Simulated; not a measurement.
# Se2Mo, a composed functional: a self-consistent calculation at fixed positions

Program: an electronic-structure code (development build), plane waves with its own PAW datasets. The cell matches entry 1528933 of the Crystallography Open Database, at 0.994 times its volume per atom.

## Input

Lengths are in Å, energies in eV and positions fractional. Keys for the starting density, mixing and convergence are left out.

```yaml
crystal:
  lattice:
    - [3.28525, 0.0, 0.0]
    - [-1.642625, 2.845114, 0.0]
    - [-1.642625, 0.948371, 6.450746]
  atoms:
    - { symbol: Se, position: [0.7497, 0.2503, 0.249], spin: 0.0 }
    - { symbol: Mo, position: [0.3333, 0.6667, 0.0], spin: 2.0 }
    - { symbol: Se, position: [0.5833, 0.4167, 0.75], spin: 0.0 }
kpoints:
  mp_grid: { grid: [4, 4, 2], shift: [0, 0, 0] }
magnetization:
  spin_polarized: true
scf:
  occupations: { method: fermi_dirac }
hamiltonian:
  pseudopotentials: { kind: paw }
  xc: { exchange: pbesol, correlation: pbesol, exx: { coeff: 0.188 } }
basis:
  ecutwfc: 420
```

## Result

The hybrid ran on the mesh above. Its free energy and density were then corrected to a 6×6×3 mesh, by adding the change that a PBEsol run showed between the two meshes.

- Free energy: -15783.0532 eV per cell, -5261.0177 eV per atom (its zero depends on the PAW datasets)
- Valence electrons: 46
- k-points at the start of the run: 14
- Spin: collinear, with every site's spin moment under 0.01 μB

Electrons near each atom are the smooth valence density's integral over a sphere (radii in Å: Se 1.40, Mo 1.40). The spheres may overlap, only waves up to 11 Å⁻¹ are summed, and the values aren't ionic charges.

| Atom | Electrons |
|---|---|
| Se 1 | 15.27 |
| Mo 2 | 12.92 |
| Se 3 | 15.26 |

Long-wave Fourier components of the smooth valence density, as its integral over the cell times exp(-iG·r), in electrons:

| h k l | d, Å | Re | Im |
|---|---|---|---|
| 0 0 1 | 6.451 | 12.2 | 0.00 |
| 0 0 2 | 3.225 | -14.4 | -0.14 |
| 0 1 0 | 2.815 | -12.6 | -9.43 |
| 1 0 0 | 2.815 | -12.6 | 9.43 |
| 1 -1 -1 | 2.815 | -12.7 | -9.44 |
| 0 1 1 | 2.730 | -8.54 | -2.89 |
| 1 0 -1 | 2.730 | -8.54 | 2.89 |
| 1 -1 0 | 2.730 | -8.54 | -2.88 |
| 1 0 1 | 2.453 | 1.73 | -13.2 |
| 0 1 -1 | 2.453 | 1.73 | 13.2 |
| 1 -1 -2 | 2.453 | 1.73 | 13.2 |
| 1 0 -2 | 2.292 | 4.89 | -17.9 |
| 0 1 2 | 2.292 | 4.89 | 17.9 |
| 1 -1 1 | 2.292 | 4.89 | 17.9 |

This state isn't known to be the ground state.
